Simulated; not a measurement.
# Na15F16, PBE: a self-consistent calculation at fixed positions

Program: an electronic-structure code (development build), plane waves with its own PAW datasets. The cell is a crystal's, with a point defect. It was generated, and needn't be a real material.

## Input

Lengths are in Å, energies in eV and positions fractional. Keys for the starting density, mixing and convergence are left out.

```yaml
crystal:
  lattice:
    - [-4.64621802, 4.64621802, 4.64621802]
    - [4.64621802, -4.64621802, 4.64621802]
    - [4.64621802, 4.64621802, -4.64621802]
  atoms:
    - { symbol: Na, position: [0.0, 0.25, 0.75], spin: 0.6 }
    - { symbol: Na, position: [0.0, 0.5, 0.5], spin: 0.6 }
    - { symbol: Na, position: [0.0, 0.75, 0.25], spin: 0.6 }
    - { symbol: Na, position: [0.25, 0.0, 0.75], spin: 0.6 }
    - { symbol: Na, position: [0.25, 0.25, 0.5], spin: 0.6 }
    - { symbol: Na, position: [0.25, 0.5, 0.25], spin: 0.6 }
    - { symbol: Na, position: [0.25, 0.75, 0.0], spin: 0.6 }
    - { symbol: Na, position: [0.5, 0.0, 0.5], spin: 0.6 }
    - { symbol: Na, position: [0.5, 0.25, 0.25], spin: 0.6 }
    - { symbol: Na, position: [0.5, 0.5, 0.0], spin: 0.6 }
    - { symbol: Na, position: [0.5, 0.75, 0.75], spin: 0.6 }
    - { symbol: Na, position: [0.75, 0.0, 0.25], spin: 0.6 }
    - { symbol: Na, position: [0.75, 0.25, 0.0], spin: 0.6 }
    - { symbol: Na, position: [0.75, 0.5, 0.75], spin: 0.6 }
    - { symbol: Na, position: [0.75, 0.75, 0.5], spin: 0.6 }
    - { symbol: F, position: [0.5, 0.5, 0.5], spin: 0.6 }
    - { symbol: F, position: [0.5, 0.75, 0.25], spin: 0.6 }
    - { symbol: F, position: [0.5, 0.0, 0.0], spin: 0.6 }
    - { symbol: F, position: [0.5, 0.25, 0.75], spin: 0.6 }
    - { symbol: F, position: [0.75, 0.5, 0.25], spin: 0.6 }
    - { symbol: F, position: [0.75, 0.75, 0.0], spin: -0.32 }
    - { symbol: F, position: [0.75, 0.0, 0.75], spin: -0.32 }
    - { symbol: F, position: [0.75, 0.25, 0.5], spin: 0.6 }
    - { symbol: F, position: [0.0, 0.5, 0.0], spin: 0.6 }
    - { symbol: F, position: [0.0, 0.75, 0.75], spin: -0.32 }
    - { symbol: F, position: [0.0, 0.0, 0.5], spin: 0.6 }
    - { symbol: F, position: [0.0, 0.25, 0.25], spin: -0.32 }
    - { symbol: F, position: [0.25, 0.5, 0.75], spin: 0.6 }
    - { symbol: F, position: [0.25, 0.75, 0.5], spin: 0.6 }
    - { symbol: F, position: [0.25, 0.0, 0.25], spin: 0.32 }
    - { symbol: F, position: [0.25, 0.25, 0.0], spin: 0.32 }
kpoints:
  mp_grid: { grid: [3, 3, 3], shift: [0.5, 0.5, 0.5] }
magnetization:
  spin_polarized: true
scf:
  occupations: { method: fermi_dirac }
  lower_state_search: "off"
hamiltonian:
  pseudopotentials: { kind: paw }
  xc: pbe
basis:
  ecutwfc: 420
```

## Result

- Free energy: -35266.3575 eV per cell, -1137.6244 eV per atom (its zero depends on the PAW datasets)
- Valence electrons: 247
- Spin: collinear

Electrons near each atom are the smooth valence density's integral over a sphere (radii in Å: Na 1.40, F 0.96). The spheres may overlap, only waves up to 11 Å⁻¹ are summed, and the values aren't ionic charges. The spin moments are the program's own, from other spheres that don't overlap.

| Atom | Electrons | Spin moment, μB |
|---|---|---|
| Na 1 | 8.43 | 0.00 |
| Na 2 | 8.44 | 0.00 |
| Na 3 | 8.43 | 0.00 |
| Na 4 | 8.43 | 0.00 |
| Na 5 | 8.43 | 0.00 |
| Na 6 | 8.43 | 0.00 |
| Na 7 | 8.43 | 0.00 |
| Na 8 | 8.44 | 0.00 |
| Na 9 | 8.43 | 0.00 |
| Na 10 | 8.44 | 0.00 |
| Na 11 | 8.43 | 0.00 |
| Na 12 | 8.43 | 0.00 |
| Na 13 | 8.43 | 0.00 |
| Na 14 | 8.43 | 0.00 |
| Na 15 | 8.43 | 0.00 |
| F 16 | 6.71 | 0.00 |
| F 17 | 6.71 | -0.01 |
| F 18 | 6.71 | 0.00 |
| F 19 | 6.71 | -0.01 |
| F 20 | 6.71 | -0.01 |
| F 21 | 6.66 | -0.07 |
| F 22 | 6.66 | -0.07 |
| F 23 | 6.71 | -0.01 |
| F 24 | 6.71 | 0.00 |
| F 25 | 6.66 | -0.07 |
| F 26 | 6.71 | 0.00 |
| F 27 | 6.66 | -0.07 |
| F 28 | 6.71 | -0.01 |
| F 29 | 6.71 | -0.01 |
| F 30 | 6.66 | -0.07 |
| F 31 | 6.66 | -0.07 |

Long-wave Fourier components of the smooth valence density, as its integral over the cell times exp(-iG·r), in electrons:

| h k l | d, Å | Re | Im |
|---|---|---|---|
| 0 0 1 | 6.571 | -8.12 | 0.00 |
| 0 1 0 | 6.571 | -8.12 | 0.00 |
| 0 1 -1 | 6.571 | -8.12 | 0.00 |
| 1 0 0 | 6.571 | -8.12 | 0.00 |
| 1 0 -1 | 6.571 | -8.12 | 0.00 |
| 1 -1 0 | 6.571 | -8.12 | 0.00 |
| 1 1 -1 | 4.646 | -7.64 | 0.00 |
| 1 -1 1 | 4.646 | -7.64 | 0.00 |
| 1 -1 -1 | 4.646 | -7.64 | 0.00 |
| 2 -1 -1 | 3.794 | -7.16 | 0.00 |
| 0 1 1 | 3.794 | -7.16 | 0.00 |
| 0 1 -2 | 3.794 | -7.16 | 0.00 |
| 0 2 -1 | 3.794 | -7.16 | 0.00 |
| 1 0 1 | 3.794 | -7.16 | 0.00 |

This state isn't known to be the ground state.
